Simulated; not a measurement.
# Ga14Rb2, r2SCAN: a self-consistent calculation at fixed positions

Program: an electronic-structure code (development build), plane waves with its own PAW datasets. The cell matches entry 2106077 of the Crystallography Open Database, at 0.984 times its volume per atom.

## Input

Lengths are in Å, energies in eV and positions fractional. Keys for the starting density, mixing and convergence are left out.

```yaml
crystal:
  lattice:
    - [5.684677, 3.283408, 0.0]
    - [5.684677, -3.283408, 0.0]
    - [-1.88743, -3.283408, -9.46983]
  atoms:
    - { symbol: Ga, position: [0.7385, 0.1823, 0.5562] }
    - { symbol: Ga, position: [0.2615, 0.8177, 0.4438] }
    - { symbol: Ga, position: [0.5882, 0.4561, 0.1321] }
    - { symbol: Ga, position: [0.4118, 0.5439, 0.8679] }
    - { symbol: Ga, position: [0.4848, 0.2169, 0.2679] }
    - { symbol: Ga, position: [0.5152, 0.7831, 0.7321] }
    - { symbol: Ga, position: [0.5148, 0.2022, 0.7316] }
    - { symbol: Ga, position: [0.0662, 0.2168, 0.2684] }
    - { symbol: Ga, position: [0.4852, 0.7978, 0.2684] }
    - { symbol: Ga, position: [0.9338, 0.7832, 0.7316] }
    - { symbol: Rb, position: [0.1107, 0.1949, 0.9158] }
    - { symbol: Rb, position: [0.8893, 0.8051, 0.0842] }
    - { symbol: Ga, position: [0.8651, 0.8174, 0.4439] }
    - { symbol: Ga, position: [0.7387, 0.5788, 0.5561] }
    - { symbol: Ga, position: [0.1349, 0.1826, 0.5561] }
    - { symbol: Ga, position: [0.2613, 0.4212, 0.4439] }
kpoints:
  mp_grid: { grid: [4, 3, 2], shift: [0.5, 0.0, 0.0] }
magnetization:
  spin_polarized: false
scf:
  occupations: { method: fermi_dirac }
  lower_state_search: "off"
hamiltonian:
  pseudopotentials: { kind: paw }
  xc: r2scan
basis:
  ecutwfc: 500
```

## Result

- Free energy: -59622.2263 eV per cell, -3726.3891 eV per atom (its zero depends on the PAW datasets)
- Energy extrapolated to zero smearing: -59622.1902 eV per cell
- Valence electrons: 200
- k-points at the start of the run: 12
- Spin: not polarised

Electrons near each atom are the smooth valence density's integral over a sphere (radii in Å: Ga 1.40, Rb 1.40). The spheres may overlap, only waves up to 11 Å⁻¹ are summed, and the values aren't ionic charges.

| Atom | Electrons |
|---|---|
| Ga 1 | 12.26 |
| Ga 2 | 12.26 |
| Ga 3 | 12.15 |
| Ga 4 | 12.15 |
| Ga 5 | 12.06 |
| Ga 6 | 12.06 |
| Ga 7 | 12.07 |
| Ga 8 | 12.07 |
| Ga 9 | 12.07 |
| Ga 10 | 12.07 |
| Rb 11 | 7.51 |
| Rb 12 | 7.51 |
| Ga 13 | 12.26 |
| Ga 14 | 12.26 |
| Ga 15 | 12.26 |
| Ga 16 | 12.26 |

Long-wave Fourier components of the smooth valence density, as the integral over the cell of the density times exp(-iG·r), in electrons:

| h k l | d, Å | Re | Im |
|---|---|---|---|
| 0 0 1 | 9.470 | -47.7 | 0.00 |
| 0 1 0 | 5.575 | -2.58 | 0.00 |
| 1 0 -1 | 5.575 | -2.58 | 0.00 |
| 1 1 0 | 5.575 | 2.48 | 0.00 |
| 0 1 1 | 5.280 | -21.9 | 0.00 |
| 1 0 0 | 5.280 | -21.9 | 0.00 |
| 1 1 -1 | 5.276 | 21.9 | 0.00 |
| 0 0 2 | 4.735 | -10.1 | 0.00 |
| 1 1 1 | 4.440 | 0.95 | 0.00 |
| 0 1 -1 | 4.438 | -1.07 | 0.00 |
| 1 0 -2 | 4.438 | -1.07 | 0.00 |
| 0 1 2 | 4.020 | -21.8 | 0.00 |
| 1 0 1 | 4.020 | -21.8 | 0.00 |
| 1 1 -2 | 4.017 | 21.5 | 0.00 |

This state isn't known to be the ground state.
